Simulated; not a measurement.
# Cl8Te4O4, PBE: a self-consistent calculation at fixed positions

Program: an electronic-structure code (development build), plane waves with its own PAW datasets. The cell is a known structure type with other elements put in, at an estimated volume. It was generated, and needn't be a real material.

## Input

Lengths are in Å, energies in eV and positions fractional. Keys for the starting density, mixing and convergence are left out.

```yaml
crystal:
  lattice:
    - [6.332645, 0.0, 0.0]
    - [0.0, 9.521366, 0.0]
    - [-0.660477, 0.0, 6.060133]
  atoms:
    - { symbol: Cl, position: [0.688, 0.061, 0.007] }
    - { symbol: Cl, position: [0.312, 0.561, 0.993] }
    - { symbol: Cl, position: [0.717, 0.316, 0.65] }
    - { symbol: Cl, position: [0.283, 0.816, 0.35] }
    - { symbol: Te, position: [0.3545, 0.1464, 0.5114] }
    - { symbol: Te, position: [0.6455, 0.6464, 0.4886] }
    - { symbol: O, position: [0.222, 0.348, 0.597] }
    - { symbol: O, position: [0.778, 0.848, 0.403] }
    - { symbol: Cl, position: [0.457, 0.257, 0.221] }
    - { symbol: Cl, position: [0.543, 0.757, 0.779] }
    - { symbol: Te, position: [0.0418, 0.4081, 0.875] }
    - { symbol: Te, position: [0.9582, 0.9081, 0.125] }
    - { symbol: Cl, position: [0.837, 0.571, 0.187] }
    - { symbol: Cl, position: [0.163, 0.071, 0.813] }
    - { symbol: O, position: [0.046, 0.121, 0.301] }
    - { symbol: O, position: [0.954, 0.621, 0.699] }
kpoints:
  mp_grid: { grid: [3, 2, 3], shift: [0.5, 0.5, 0.0] }
magnetization:
  spin_polarized: false
scf:
  occupations: { method: gaussian, width: 0.1251 }
  lower_state_search: "off"
hamiltonian:
  pseudopotentials: { kind: paw }
  xc: pbe
basis:
  ecutwfc: 420
```

## Result

- Free energy: -38820.8582 eV per cell, -2426.3036 eV per atom (its zero depends on the PAW datasets)
- Energy extrapolated to zero smearing: -38820.8582 eV per cell
- Valence electrons: 144
- k-points at the start of the run: 5
- Spin: not polarised

Electrons near each atom are the smooth valence density's integral over a sphere (radii in Å: Cl 1.28, Te 1.40, O 0.95). The spheres may overlap, only waves up to 11 Å⁻¹ are summed, and the values aren't ionic charges.

| Atom | Electrons |
|---|---|
| Cl 1 | 6.27 |
| Cl 2 | 6.27 |
| Cl 3 | 6.22 |
| Cl 4 | 6.22 |
| Te 5 | 14.01 |
| Te 6 | 14.01 |
| O 7 | 5.48 |
| O 8 | 5.48 |
| Cl 9 | 6.33 |
| Cl 10 | 6.33 |
| Te 11 | 13.84 |
| Te 12 | 13.84 |
| Cl 13 | 6.26 |
| Cl 14 | 6.26 |
| O 15 | 5.42 |
| O 16 | 5.42 |

Long-wave Fourier components of the smooth valence density, as its integral over the cell times exp(-iG·r), in electrons:

| h k l | d, Å | Re | Im |
|---|---|---|---|
| 1 0 0 | 6.295 | 10.3 | 0.00 |
| 0 0 1 | 6.060 | -9.18 | 0.00 |
| 1 1 0 | 5.251 | -23.9 | -5.97 |
| 1 -1 0 | 5.251 | 23.9 | -5.97 |
| 0 1 1 | 5.112 | 10.7 | -19.3 |
| 0 1 -1 | 5.112 | -10.7 | 19.3 |
| 0 2 0 | 4.761 | -2.99 | -8.69 |
| 1 0 -1 | 4.623 | 17.4 | 0.00 |
| 1 1 -1 | 4.159 | 3.96 | 34.4 |
| 1 -1 -1 | 4.159 | -3.96 | 34.4 |
| 1 0 1 | 4.147 | 28.9 | 0.00 |
| 1 1 1 | 3.802 | 26.2 | 1.14 |
| 1 -1 1 | 3.802 | -26.2 | 1.14 |
| 1 2 0 | 3.797 | 22.1 | 20.5 |

This state isn't known to be the ground state.
